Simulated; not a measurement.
# In7Co4, r2SCAN: a self-consistent calculation at fixed positions

Program: an electronic-structure code (development build), plane waves with its own PAW datasets. The cell is a crystal's, with a point defect. It was generated, and needn't be a real material.

## Input

Lengths are in Å, energies in eV and positions fractional. Keys for the starting density, mixing and convergence are left out.

```yaml
crystal:
  lattice:
    - [-4.671296, -0.020218, 2.631506]
    - [0.075554, 0.033611, 5.397498]
    - [0.108051, 8.667325, 2.755529]
  atoms:
    - { symbol: In, position: [0.750414, 0.53961, 0.412589] }
    - { symbol: In, position: [0.746956, 0.686919, 0.082349] }
    - { symbol: In, position: [0.220891, 0.284165, 0.937478] }
    - { symbol: In, position: [0.079161, 0.945427, 0.247477] }
    - { symbol: In, position: [0.472604, 0.251755, 0.261775] }
    - { symbol: In, position: [0.94694, 0.999321, 0.739034] }
    - { symbol: In, position: [0.55165, 0.727703, 0.761342] }
    - { symbol: Co, position: [0.770978, 0.256844, 0.001167] }
    - { symbol: Co, position: [0.76973, 0.988284, 0.515943] }
    - { symbol: Co, position: [0.276761, 0.750452, 0.006459] }
    - { symbol: Co, position: [0.296448, 0.000996, 0.507696] }
kpoints:
  mp_grid: { grid: [4, 4, 2], shift: [0.5, 0.0, 0.0] }
magnetization:
  spin_polarized: false
scf:
  occupations: { method: fermi_dirac }
  lower_state_search: "off"
hamiltonian:
  pseudopotentials: { kind: paw }
  xc: r2scan
basis:
  ecutwfc: 500
```

## Result

- Free energy: -59805.0948 eV per cell, -5436.8268 eV per atom (its zero depends on the PAW datasets)
- Energy extrapolated to zero smearing: -59804.9171 eV per cell
- Valence electrons: 159
- k-points at the start of the run: 16
- Spin: not polarised

Electrons near each atom are the smooth valence density's integral over a sphere (radii in Å: In 1.40, Co 1.39). The spheres may overlap, only waves up to 11 Å⁻¹ are summed, and the values aren't ionic charges.

| Atom | Electrons |
|---|---|
| In 1 | 11.42 |
| In 2 | 11.60 |
| In 3 | 11.53 |
| In 4 | 11.57 |
| In 5 | 11.62 |
| In 6 | 11.59 |
| In 7 | 11.66 |
| Co 8 | 16.76 |
| Co 9 | 16.66 |
| Co 10 | 16.76 |
| Co 11 | 16.58 |

Long-wave Fourier components of the smooth valence density, as its integral over the cell times exp(-iG·r), in electrons:

| h k l | d, Å | Re | Im |
|---|---|---|---|
| 0 0 1 | 8.649 | 10.7 | -5.98 |
| 1 0 0 | 4.707 | -2.45 | 10.9 |
| 0 1 1 | 4.593 | -34.4 | 5.05 |
| 0 1 0 | 4.549 | 31.2 | 6.24 |
| 1 1 1 | 4.472 | 24.0 | -1.97 |
| 1 1 0 | 4.465 | 19.9 | -15.9 |
| 0 0 2 | 4.325 | 35.9 | 2.57 |
| 1 0 -1 | 4.162 | 3.13 | -10.5 |
| 1 0 1 | 4.107 | 2.59 | -6.93 |
| 0 1 2 | 3.696 | 16.5 | -14.8 |
| 0 1 -1 | 3.628 | -20.2 | -9.12 |
| 1 1 2 | 3.613 | 4.66 | -15.5 |
| 1 1 -1 | 3.603 | 11.1 | -2.85 |
| 1 0 -2 | 3.210 | -6.82 | 4.61 |

This state isn't known to be the ground state.
